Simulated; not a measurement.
# AuMg3Pt2Si2, a composed functional: a self-consistent calculation at fixed positions

Program: an electronic-structure code (development build), plane waves with its own PAW datasets. The cell is a crystal's, with a point defect. It was generated, and needn't be a real material.

## Input

Lengths are in Å, energies in eV and positions fractional. Keys for the starting density, mixing and convergence are left out.

```yaml
crystal:
  lattice:
    - [2.145273, 3.70347, 0.005752]
    - [-2.097429, 3.675847, 0.002166]
    - [0.0072, 0.009179, 8.506117]
  atoms:
    - { symbol: Au, position: [0.339736, 0.340958, 0.568169] }
    - { symbol: Mg, position: [0.668023, 0.66348, 0.083264] }
    - { symbol: Mg, position: [0.317052, 0.329485, 0.919391] }
    - { symbol: Mg, position: [0.673333, 0.674335, 0.424298] }
    - { symbol: Pt, position: [0.349002, 0.329785, 0.249544] }
    - { symbol: Pt, position: [0.65244, 0.671628, 0.747994] }
    - { symbol: Si, position: [0.984304, 0.992661, 0.257552] }
    - { symbol: Si, position: [0.003913, 0.002198, 0.753916] }
kpoints:
  mp_grid: { grid: [5, 5, 2], shift: [0.0, 0.5, 0.5] }
magnetization:
  spin_polarized: false
scf:
  occupations: { method: fermi_dirac, width: 0.0489 }
  lower_state_search: "off"
hamiltonian:
  pseudopotentials: { kind: paw }
  xc: { exchange: { slater: 0.55, pbe: 0.45 }, correlation: lyp }
basis:
  ecutwfc: 420
```

## Result

- Free energy: -44487.7004 eV per cell, -5560.9625 eV per atom (its zero depends on the PAW datasets)
- Energy extrapolated to zero smearing: -44487.6915 eV per cell
- Valence electrons: 93
- k-points at the start of the run: 25
- Spin: not polarised

Electrons near each atom are the smooth valence density's integral over a sphere (radii in Å: Au 1.40, Mg 1.40, Pt 1.40, Si 1.40). The spheres may overlap, only waves up to 11 Å⁻¹ are summed, and the values aren't ionic charges.

| Atom | Electrons |
|---|---|
| Au 1 | 17.96 |
| Mg 2 | 9.14 |
| Mg 3 | 9.14 |
| Mg 4 | 9.22 |
| Pt 5 | 17.27 |
| Pt 6 | 17.21 |
| Si 7 | 3.56 |
| Si 8 | 3.50 |

Long-wave Fourier components of the smooth valence density, as its integral over the cell times exp(-iG·r), in electrons:

| h k l | d, Å | Re | Im |
|---|---|---|---|
| 0 0 1 | 8.506 | -8.44 | 2.94 |
| 0 0 2 | 4.253 | -9.12 | -4.79 |
| 1 0 0 | 3.699 | -29.4 | -4.83 |
| 1 1 0 | 3.689 | -26.6 | 5.76 |
| 0 1 0 | 3.657 | -27.4 | -4.63 |
| 1 0 1 | 3.395 | -1.80 | 2.73 |
| 1 0 -1 | 3.389 | 8.82 | 4.35 |
| 1 1 1 | 3.387 | 9.75 | -6.34 |
| 1 1 -1 | 3.382 | -6.40 | -4.64 |
| 0 1 -1 | 3.360 | 9.99 | 4.58 |
| 0 1 1 | 3.360 | -4.18 | 2.53 |
| 0 0 3 | 2.835 | -3.69 | 3.88 |
| 1 0 2 | 2.794 | -0.18 | -0.28 |
| 1 1 2 | 2.790 | 0.13 | 2.88 |

This state isn't known to be the ground state.
